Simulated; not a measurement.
# Re3GaN, a composed functional: a self-consistent calculation at fixed positions

Program: an electronic-structure code (development build), plane waves with its own PAW datasets. The cell is a known structure type with other elements put in, at an estimated volume. It was generated, and needn't be a real material.

## Input

Lengths are in Å, energies in eV and positions fractional. Keys for the starting density, mixing and convergence are left out.

```yaml
crystal:
  lattice:
    - [4.213134, 0.0, 0.0]
    - [0.0, 4.213134, 0.0]
    - [0.0, 0.0, 4.213134]
  atoms:
    - { symbol: Re, position: [0.0, 0.5, 0.5] }
    - { symbol: Re, position: [0.5, 0.0, 0.5] }
    - { symbol: Re, position: [0.5, 0.5, 0.0] }
    - { symbol: Ga, position: [0.5, 0.5, 0.5] }
    - { symbol: "N", position: [0.0, 0.0, 0.0] }
kpoints:
  mp_grid: { grid: [4, 4, 4], shift: [0.0, 0.0, 0.0] }
magnetization:
  spin_polarized: false
scf:
  occupations: { method: cold, width: 0.268 }
  lower_state_search: "off"
hamiltonian:
  pseudopotentials: { kind: paw }
  xc: { exchange: r2scan, correlation: pbesol }
basis:
  ecutwfc: 500
```

## Result

- Free energy: -36842.5509 eV per cell, -7368.5102 eV per atom (its zero depends on the PAW datasets)
- Energy extrapolated to zero smearing: -36842.5563 eV per cell
- Valence electrons: 63
- k-points at the start of the run: 10
- Spin: not polarised

Electrons near each atom are the smooth valence density's integral over a sphere (radii in Å: Re 1.40, Ga 1.40, N 1.02). The spheres may overlap, only waves up to 11 Å⁻¹ are summed, and the values aren't ionic charges.

| Atom | Electrons |
|---|---|
| Re 1 | 13.94 |
| Re 2 | 13.94 |
| Re 3 | 13.94 |
| Ga 4 | 15.90 |
| N 5 | 4.21 |

Long-wave Fourier components of the smooth valence density, as its integral over the cell times exp(-iG·r), in electrons:

| h k l | d, Å | Re | Im |
|---|---|---|---|
| 0 0 1 | 4.213 | -17.5 | 0.00 |
| 0 1 0 | 4.213 | -17.5 | 0.00 |
| 1 0 0 | 4.213 | -17.5 | 0.00 |
| 0 1 1 | 2.979 | 4.29 | 0.00 |
| 0 1 -1 | 2.979 | 4.29 | 0.00 |
| 1 0 1 | 2.979 | 4.29 | 0.00 |
| 1 0 -1 | 2.979 | 4.29 | 0.00 |
| 1 1 0 | 2.979 | 4.29 | 0.00 |
| 1 -1 0 | 2.979 | 4.29 | 0.00 |
| 1 1 1 | 2.433 | 13.5 | 0.00 |
| 1 1 -1 | 2.433 | 13.5 | 0.00 |
| 1 -1 1 | 2.433 | 13.5 | 0.00 |
| 1 -1 -1 | 2.433 | 13.5 | 0.00 |
| 0 0 2 | 2.107 | 24.4 | 0.00 |

This state isn't known to be the ground state.
